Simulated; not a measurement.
# O2LiCr, HSE06: a self-consistent calculation at fixed positions

Program: an electronic-structure code (development build), plane waves with its own PAW datasets. The cell matches entry 1532839 of the Crystallography Open Database, at 1.035 times its volume per atom.

## Input

Lengths are in Å, energies in eV and positions fractional. Keys for the starting density, mixing and convergence are left out.

```yaml
crystal:
  lattice:
    - [2.934314, 0.0, 0.0]
    - [-1.467157, 2.541191, 0.0]
    - [0.0, -1.694124, 4.86561]
  atoms:
    - { symbol: O, position: [0.2416, 0.4832, 0.7248], spin: 0.0 }
    - { symbol: O, position: [0.7584, 0.5168, 0.2752], spin: 0.0 }
    - { symbol: Li, position: [0.0, 0.0, 0.0], spin: 0.0 }
    - { symbol: Cr, position: [0.5, 0.0, 0.5], spin: 3.0 }
kpoints:
  mp_grid: { grid: [4, 5, 2], shift: [0, 0, 0] }
magnetization:
  spin_polarized: true
scf:
  occupations: { method: fermi_dirac }
hamiltonian:
  pseudopotentials: { kind: paw }
  xc: hse06
basis:
  ecutwfc: 420
```

## Result

The hybrid ran on the mesh above. Its free energy and density were then corrected to a 7×7×4 mesh, by adding the change that a PBE run showed between the two meshes.

- Free energy: -4720.0716 eV per cell, -1180.0179 eV per atom (its zero depends on the PAW datasets)
- Valence electrons: 29
- Spin: collinear
- Total spin moment of the cell: about 3.0 μB

Electrons near each atom are the smooth valence density's integral over a sphere (radii in Å: O 0.95, Li 1.40, Cr 1.40). The spheres may overlap, only waves up to 11 Å⁻¹ are summed, and the values aren't ionic charges. The spin moments are the program's own, from other spheres that don't overlap.

| Atom | Electrons | Spin moment, μB |
|---|---|---|
| O 1 | 5.78 | 0.02 |
| O 2 | 5.78 | 0.02 |
| Li 3 | 3.18 | 0.00 |
| Cr 4 | 13.97 | 2.50 |

Long-wave Fourier components of the smooth valence density, as its integral over the cell times exp(-iG·r), in electrons:

| h k l | d, Å | Re | Im |
|---|---|---|---|
| 0 0 1 | 4.866 | -11.0 | 0.00 |
| 0 1 -1 | 2.503 | -6.04 | 0.00 |
| 1 0 0 | 2.503 | -6.04 | 0.00 |
| 1 -1 0 | 2.503 | -6.04 | 0.00 |
| 0 0 2 | 2.433 | 2.37 | 0.00 |
| 0 1 0 | 2.400 | 1.99 | 0.00 |
| 1 0 -1 | 2.400 | 1.99 | 0.00 |
| 1 -1 1 | 2.400 | 1.99 | 0.00 |
| 0 1 -2 | 2.085 | 14.7 | 0.00 |
| 1 0 1 | 2.085 | 14.7 | 0.00 |
| 1 -1 -1 | 2.085 | 14.7 | 0.00 |
| 0 1 1 | 1.917 | -3.38 | 0.00 |
| 1 0 -2 | 1.917 | -3.38 | 0.00 |
| 1 -1 2 | 1.917 | -3.39 | 0.00 |

This state isn't known to be the ground state. A hybrid can settle in a wrong state on a partly filled d or f shell, so these values are doubtful.
